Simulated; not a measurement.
# LaSb, r2SCAN: a self-consistent calculation at fixed positions

Program: an electronic-structure code (development build), plane waves with its own PAW datasets. The cell is a known structure type with other elements put in, at an estimated volume. It was generated, and needn't be a real material.

## Input

Lengths are in Å, energies in eV and positions fractional. Keys for the starting density, mixing and convergence are left out.

```yaml
crystal:
  lattice:
    - [0.0, 3.071671, 3.071671]
    - [3.071671, 0.0, 3.071671]
    - [3.071671, 3.071671, 0.0]
  atoms:
    - { symbol: La, position: [0.0, 0.0, 0.0] }
    - { symbol: Sb, position: [0.5, 0.5, 0.5] }
kpoints:
  mp_grid: { grid: [5, 5, 5], shift: [0.0, 0.0, 0.0] }
magnetization:
  spin_polarized: false
scf:
  occupations: { method: fermi_dirac }
  lower_state_search: "off"
hamiltonian:
  pseudopotentials: { kind: paw }
  xc: r2scan
basis:
  ecutwfc: 500
```

## Result

- Free energy: -12766.3131 eV per cell, -6383.1566 eV per atom (its zero depends on the PAW datasets)
- Energy extrapolated to zero smearing: -12766.3048 eV per cell
- Valence electrons: 26
- k-points at the start of the run: 10
- Spin: not polarised

Electrons near each atom are the smooth valence density's integral over a sphere (radii in Å: La 1.40, Sb 1.40). The spheres may overlap, only waves up to 11 Å⁻¹ are summed, and the values aren't ionic charges.

| Atom | Electrons |
|---|---|
| La 1 | 8.29 |
| Sb 2 | 13.45 |

Long-wave Fourier components of the smooth valence density, as its integral over the cell times exp(-iG·r), in electrons:

| h k l | d, Å | Re | Im |
|---|---|---|---|
| 0 0 1 | 3.547 | -5.06 | 0.00 |
| 0 1 0 | 3.547 | -5.06 | 0.00 |
| 1 0 0 | 3.547 | -5.06 | 0.00 |
| 1 1 1 | 3.547 | -5.06 | 0.00 |
| 0 1 1 | 3.072 | 13.3 | 0.00 |
| 1 0 1 | 3.072 | 13.3 | 0.00 |
| 1 1 0 | 3.072 | 13.3 | 0.00 |
| 0 1 -1 | 2.172 | 8.28 | 0.00 |
| 1 0 -1 | 2.172 | 8.28 | 0.00 |
| 1 1 2 | 2.172 | 8.28 | 0.00 |
| 1 2 1 | 2.172 | 8.28 | 0.00 |
| 1 -1 0 | 2.172 | 8.28 | 0.00 |
| 2 1 1 | 2.172 | 8.28 | 0.00 |
| 0 1 2 | 1.852 | -4.21 | 0.00 |

This state isn't known to be the ground state.
